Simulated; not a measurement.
# F6TlCs3, PBE: a self-consistent calculation at fixed positions

Program: an electronic-structure code (development build), plane waves with its own PAW datasets. The cell is strained, with displaced atoms. It was generated, and needn't be a real material.

## Input

Lengths are in Å, energies in eV and positions fractional. Keys for the starting density, mixing and convergence are left out.

```yaml
crystal:
  lattice:
    - [0.003892, 6.926863, -0.005816]
    - [6.928286, 0.003892, 0.003554]
    - [3.463566, 3.469506, -4.93428]
  atoms:
    - { symbol: F, position: [0.007735, 0.290655, 0.990908] }
    - { symbol: F, position: [0.297482, 0.002627, 0.987156] }
    - { symbol: F, position: [0.997938, 0.712216, 0.002534] }
    - { symbol: F, position: [0.705034, 0.991253, 0.00624] }
    - { symbol: Tl, position: [0.001823, 0.000629, 0.006448] }
    - { symbol: F, position: [0.204937, 0.213867, 0.584091] }
    - { symbol: F, position: [0.784227, 0.791721, 0.4213] }
    - { symbol: Cs, position: [0.495079, 0.492515, 0.000588] }
    - { symbol: Cs, position: [0.751797, 0.245942, 0.505484] }
    - { symbol: Cs, position: [0.254548, 0.741937, 0.500866] }
kpoints:
  mp_grid: { grid: [3, 3, 4], shift: [0.5, 0.5, 0.0] }
magnetization:
  spin_polarized: false
scf:
  occupations: { method: fermi_dirac }
  lower_state_search: "off"
hamiltonian:
  pseudopotentials: { kind: paw }
  xc: pbe
total_charge: -1
basis:
  ecutwfc: 420
```

## Result

- Free energy: -33304.0765 eV per cell, -3330.4077 eV per atom (its zero depends on the PAW datasets)
- Energy extrapolated to zero smearing: -33304.0350 eV per cell
- Valence electrons: 83
- k-points at the start of the run: 19
- Spin: not polarised

Electrons near each atom are the smooth valence density's integral over a sphere (radii in Å: F 0.96, Tl 1.40, Cs 1.40). The spheres may overlap, only waves up to 11 Å⁻¹ are summed, and the values aren't ionic charges.

| Atom | Electrons |
|---|---|
| F 1 | 6.77 |
| F 2 | 6.76 |
| F 3 | 6.74 |
| F 4 | 6.73 |
| Tl 5 | 12.03 |
| F 6 | 6.72 |
| F 7 | 6.73 |
| Cs 8 | 6.71 |
| Cs 9 | 6.73 |
| Cs 10 | 6.73 |

Long-wave Fourier components of the smooth valence density, as its integral over the cell times exp(-iG·r), in electrons:

| h k l | d, Å | Re | Im |
|---|---|---|---|
| 1 0 1 | 5.674 | 17.9 | -0.64 |
| 0 1 0 | 5.673 | 17.4 | -0.10 |
| 0 1 1 | 5.667 | 18.6 | -0.33 |
| 1 0 0 | 5.665 | 16.9 | -0.40 |
| 0 0 1 | 4.933 | 18.8 | 0.54 |
| 1 1 1 | 4.901 | 10.5 | -0.17 |
| 1 -1 0 | 4.896 | 11.0 | 1.29 |
| 1 -1 1 | 3.478 | 3.78 | -1.44 |
| 1 1 2 | 3.478 | 4.31 | -0.61 |
| 1 1 0 | 3.476 | 1.91 | 0.21 |
| 1 -1 -1 | 3.472 | 3.31 | -0.56 |
| 0 2 1 | 3.464 | 32.5 | 0.45 |
| 2 0 1 | 3.463 | 32.9 | -0.36 |
| 1 0 2 | 2.973 | 5.42 | -0.52 |

This state isn't known to be the ground state.
